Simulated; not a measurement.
# FeSb, r2SCAN: a self-consistent calculation at fixed positions

Program: an electronic-structure code (development build), plane waves with its own PAW datasets. The cell is a known structure type with other elements put in, at an estimated volume. It was generated, and needn't be a real material.

## Input

Lengths are in Å, energies in eV and positions fractional. Keys for the starting density, mixing and convergence are left out.

```yaml
crystal:
  lattice:
    - [0.0, 2.81243541, 2.81243541]
    - [2.81243541, 0.0, 2.81243541]
    - [2.81243541, 2.81243541, 0.0]
  atoms:
    - { symbol: Fe, position: [0.0, 0.0, 0.0], spin: 5.0 }
    - { symbol: Sb, position: [0.5, 0.5, 0.5] }
kpoints:
  mp_grid: { grid: [6, 6, 6], shift: [0.0, 0.0, 0.0] }
magnetization:
  spin_polarized: true
scf:
  occupations: { method: fermi_dirac, width: 0.0148 }
hamiltonian:
  pseudopotentials: { kind: paw }
  xc: r2scan
basis:
  ecutwfc: 500
```

## Result

- Free energy: -10984.0540 eV per cell, -5492.0270 eV per atom (its zero depends on the PAW datasets)
- Energy extrapolated to zero smearing: -10984.0539 eV per cell
- Valence electrons: 31
- k-points at the start of the run: 112 (the crystal's symmetry wasn't imposed)
- Spin: collinear
- Total spin moment of the cell: about 2.9 μB

Electrons near each atom are the smooth valence density's integral over a sphere (radii in Å: Fe 1.40, Sb 1.40). The spheres may overlap, only waves up to 11 Å⁻¹ are summed, and the values aren't ionic charges. The spin moments are the program's own, from other spheres that don't overlap.

| Atom | Electrons | Spin moment, μB |
|---|---|---|
| Fe 1 | 15.17 | 3.05 |
| Sb 2 | 13.13 | -0.13 |

Long-wave Fourier components of the smooth valence density, as its integral over the cell times exp(-iG·r), in electrons:

| h k l | d, Å | Re | Im |
|---|---|---|---|
| 1 1 1 | 3.248 | 2.41 | 0.00 |
| 0 0 1 | 3.248 | 2.41 | 0.00 |
| 0 1 0 | 3.248 | 2.41 | 0.00 |
| 1 0 0 | 3.248 | 2.41 | 0.00 |
| 0 1 1 | 2.812 | 19.4 | 0.00 |
| 1 0 1 | 2.812 | 19.2 | 0.00 |
| 1 1 0 | 2.812 | 19.2 | 0.00 |
| 1 1 2 | 1.989 | 14.2 | 0.00 |
| 1 2 1 | 1.989 | 14.2 | 0.00 |
| 1 -1 0 | 1.989 | 14.2 | 0.00 |
| 2 1 1 | 1.989 | 14.2 | 0.00 |
| 0 1 -1 | 1.989 | 14.2 | 0.00 |
| 1 0 -1 | 1.989 | 14.2 | 0.00 |
| 1 -1 1 | 1.696 | 2.32 | 0.00 |

This state isn't known to be the ground state.
